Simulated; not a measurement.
# Cd3PbGe, a composed functional: a self-consistent calculation at fixed positions

Program: an electronic-structure code (development build), plane waves with its own PAW datasets. The cell is a known structure type with other elements put in, at an estimated volume. It was generated, and needn't be a real material.

## Input

Lengths are in Å, energies in eV and positions fractional. Keys for the starting density, mixing and convergence are left out.

```yaml
crystal:
  lattice:
    - [3.546588, 2.047619, 3.001331]
    - [-3.546588, 2.047619, 3.001331]
    - [0.0, -4.095247, 3.001331]
  atoms:
    - { symbol: Cd, position: [0.50693, 0.99874, 0.50693] }
    - { symbol: Cd, position: [0.50693, 0.50693, 0.99874] }
    - { symbol: Cd, position: [0.99874, 0.50693, 0.50693] }
    - { symbol: Pb, position: [0.01, 0.01, 0.01] }
    - { symbol: Ge, position: [0.53943, 0.53943, 0.53943] }
kpoints:
  mp_grid: { grid: [4, 4, 4], shift: [0.5, 0.5, 0.5] }
magnetization:
  spin_polarized: false
scf:
  occupations: { method: fermi_dirac }
  lower_state_search: "off"
hamiltonian:
  pseudopotentials: { kind: paw }
  xc: { exchange: pbe, correlation: pbe }
basis:
  ecutwfc: 420
```

## Result

- Free energy: -40961.9826 eV per cell, -8192.3965 eV per atom (its zero depends on the PAW datasets)
- Energy extrapolated to zero smearing: -40961.9206 eV per cell
- Valence electrons: 88
- k-points at the start of the run: 10
- Spin: not polarised

Electrons near each atom are the smooth valence density's integral over a sphere (radii in Å: Cd 1.40, Pb 1.40, Ge 1.40). The spheres may overlap, only waves up to 11 Å⁻¹ are summed, and the values aren't ionic charges.

| Atom | Electrons |
|---|---|
| Cd 1 | 18.78 |
| Cd 2 | 18.78 |
| Cd 3 | 18.78 |
| Pb 4 | 11.89 |
| Ge 5 | 13.43 |

Long-wave Fourier components of the smooth valence density, as its integral over the cell times exp(-iG·r), in electrons:

| h k l | d, Å | Re | Im |
|---|---|---|---|
| 0 0 1 | 5.074 | -17.9 | 3.90 |
| 0 1 0 | 5.074 | -17.9 | 3.90 |
| 1 0 0 | 5.074 | -17.9 | 3.90 |
| 0 1 1 | 3.631 | 3.13 | -6.47 |
| 1 0 1 | 3.631 | 3.13 | -6.47 |
| 1 1 0 | 3.631 | 3.13 | -6.47 |
| 1 0 -1 | 3.547 | 4.47 | 0.00 |
| 1 -1 0 | 3.547 | 4.47 | 0.00 |
| 0 1 -1 | 3.547 | 4.47 | 0.00 |
| 1 1 1 | 3.001 | 40.4 | 2.08 |
| 1 1 -1 | 2.907 | 37.3 | 0.88 |
| 1 -1 1 | 2.907 | 37.3 | 0.88 |
| 1 -1 -1 | 2.907 | 37.3 | -0.88 |
| 0 0 2 | 2.537 | 49.1 | -6.74 |

This state isn't known to be the ground state.
